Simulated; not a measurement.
# KIr2Sb2, a composed functional: a self-consistent calculation at fixed positions

Program: an electronic-structure code (development build), plane waves with its own PAW datasets. The cell is a known structure type with other elements put in, then strained and with its atoms displaced. It was generated, and needn't be a real material.

## Input

Lengths are in Å, energies in eV and positions fractional. Keys for the starting density, mixing and convergence are left out.

```yaml
crystal:
  lattice:
    - [0.01754, 4.166964, -0.027706]
    - [4.051402, 0.01754, -0.011245]
    - [2.05327, 2.138569, -6.757555]
  atoms:
    - { symbol: K, position: [0.003263, 0.038641, 0.989651] }
    - { symbol: Ir, position: [0.798504, 0.244442, 0.470845] }
    - { symbol: Ir, position: [0.19035, 0.809869, 0.498921] }
    - { symbol: Sb, position: [0.376105, 0.347016, 0.251303] }
    - { symbol: Sb, position: [0.627932, 0.668642, 0.726762] }
kpoints:
  mp_grid: { grid: [3, 3, 2], shift: [0, 0, 0] }
magnetization:
  spin_polarized: false
scf:
  occupations: { method: cold, width: 0.0535 }
hamiltonian:
  pseudopotentials: { kind: paw }
  xc:
    exchange: pbe
    correlation: pbe
    exx: { coeff: 0.485, omega: 0.305 }
basis:
  ecutwfc: 420
```

## Result

The hybrid ran on the mesh above. Its free energy and density were then corrected to a 5×5×3 mesh, by adding the change that a PBE run showed between the two meshes.

- Free energy: -38401.8982 eV per cell, -7680.3796 eV per atom (its zero depends on the PAW datasets)
- Valence electrons: 73
- k-points at the start of the run: 10
- Spin: not polarised

Electrons near each atom are the smooth valence density's integral over a sphere (radii in Å: K 1.40, Ir 1.40, Sb 1.40). The spheres may overlap, only waves up to 11 Å⁻¹ are summed, and the values aren't ionic charges.

| Atom | Electrons |
|---|---|
| K 1 | 7.90 |
| Ir 2 | 16.33 |
| Ir 3 | 16.40 |
| Sb 4 | 13.50 |
| Sb 5 | 13.40 |

Long-wave Fourier components of the smooth valence density, as its integral over the cell times exp(-iG·r), in electrons:

| h k l | d, Å | Re | Im |
|---|---|---|---|
| 0 0 1 | 6.737 | -24.5 | -2.52 |
| 1 0 1 | 3.996 | -14.1 | -1.33 |
| 1 0 0 | 3.966 | -0.65 | 0.34 |
| 0 1 1 | 3.886 | -18.2 | -0.88 |
| 0 1 0 | 3.874 | -0.43 | -1.76 |
| 0 0 2 | 3.369 | 7.72 | 2.18 |
| 1 0 2 | 3.075 | 22.7 | 3.11 |
| 1 0 -1 | 3.034 | 10.1 | -1.03 |
| 0 1 2 | 3.017 | 24.0 | 0.61 |
| 0 1 -1 | 3.000 | 18.0 | -2.73 |
| 1 1 1 | 2.917 | 2.57 | -0.05 |
| 1 -1 0 | 2.892 | 5.54 | -1.69 |
| 1 1 2 | 2.690 | 23.5 | 0.47 |
| 1 1 0 | 2.664 | 17.9 | -3.30 |

This state isn't known to be the ground state.
